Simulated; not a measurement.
# Ni2Ru3, PBEsol: a self-consistent calculation at fixed positions

Program: an electronic-structure code (development build), plane waves with its own PAW datasets. The cell is a crystal's, with a point defect. It was generated, and needn't be a real material.

## Input

Lengths are in Å, energies in eV and positions fractional. Keys for the starting density, mixing and convergence are left out.

```yaml
crystal:
  lattice:
    - [2.88245, 5.061025, -0.03202]
    - [-2.841062, 5.03713, -0.039214]
    - [0.003962, -0.022645, 3.25608]
  atoms:
    - { symbol: Ni, position: [0.342832, 0.346275, 0.00764] }
    - { symbol: Ni, position: [0.678558, 0.652079, 0.991051] }
    - { symbol: Ru, position: [0.492313, 0.497135, 0.46954] }
    - { symbol: Ru, position: [0.504899, 0.007372, 0.479628] }
    - { symbol: Ru, position: [0.987504, 0.511277, 0.493983] }
kpoints:
  mp_grid: { grid: [4, 4, 6], shift: [0.0, 0.0, 0.0] }
magnetization:
  spin_polarized: false
scf:
  occupations: { method: fermi_dirac }
  lower_state_search: "off"
hamiltonian:
  pseudopotentials: { kind: paw }
  xc: pbesol
basis:
  ecutwfc: 420
```

## Result

- Free energy: -29050.9770 eV per cell, -5810.1954 eV per atom (its zero depends on the PAW datasets)
- Energy extrapolated to zero smearing: -29050.7951 eV per cell
- Valence electrons: 84
- k-points at the start of the run: 52
- Spin: not polarised

Electrons near each atom are the smooth valence density's integral over a sphere (radii in Å: Ni 1.38, Ru 1.40). The spheres may overlap, only waves up to 11 Å⁻¹ are summed, and the values aren't ionic charges.

| Atom | Electrons |
|---|---|
| Ni 1 | 18.57 |
| Ni 2 | 18.44 |
| Ru 3 | 15.30 |
| Ru 4 | 15.09 |
| Ru 5 | 15.19 |

Long-wave Fourier components of the smooth valence density, as its integral over the cell times exp(-iG·r), in electrons:

| h k l | d, Å | Re | Im |
|---|---|---|---|
| 1 1 0 | 5.049 | -26.9 | 2.65 |
| 1 0 0 | 4.997 | -28.8 | 1.87 |
| 0 1 0 | 4.962 | -31.3 | -0.02 |
| 0 0 1 | 3.256 | -2.38 | -3.55 |
| 2 1 0 | 2.912 | 17.2 | -6.35 |
| 1 2 0 | 2.891 | 17.1 | -1.75 |
| 1 -1 0 | 2.862 | 17.3 | -3.18 |
| 1 1 -1 | 2.754 | -3.59 | -0.19 |
| 1 0 -1 | 2.734 | -2.91 | -2.21 |
| 0 1 -1 | 2.733 | -4.90 | -0.97 |
| 1 0 1 | 2.722 | -5.30 | 2.78 |
| 1 1 1 | 2.719 | -0.81 | -0.82 |
| 0 1 1 | 2.711 | -7.23 | 0.69 |
| 2 2 0 | 2.524 | 8.48 | 1.92 |

This state isn't known to be the ground state.
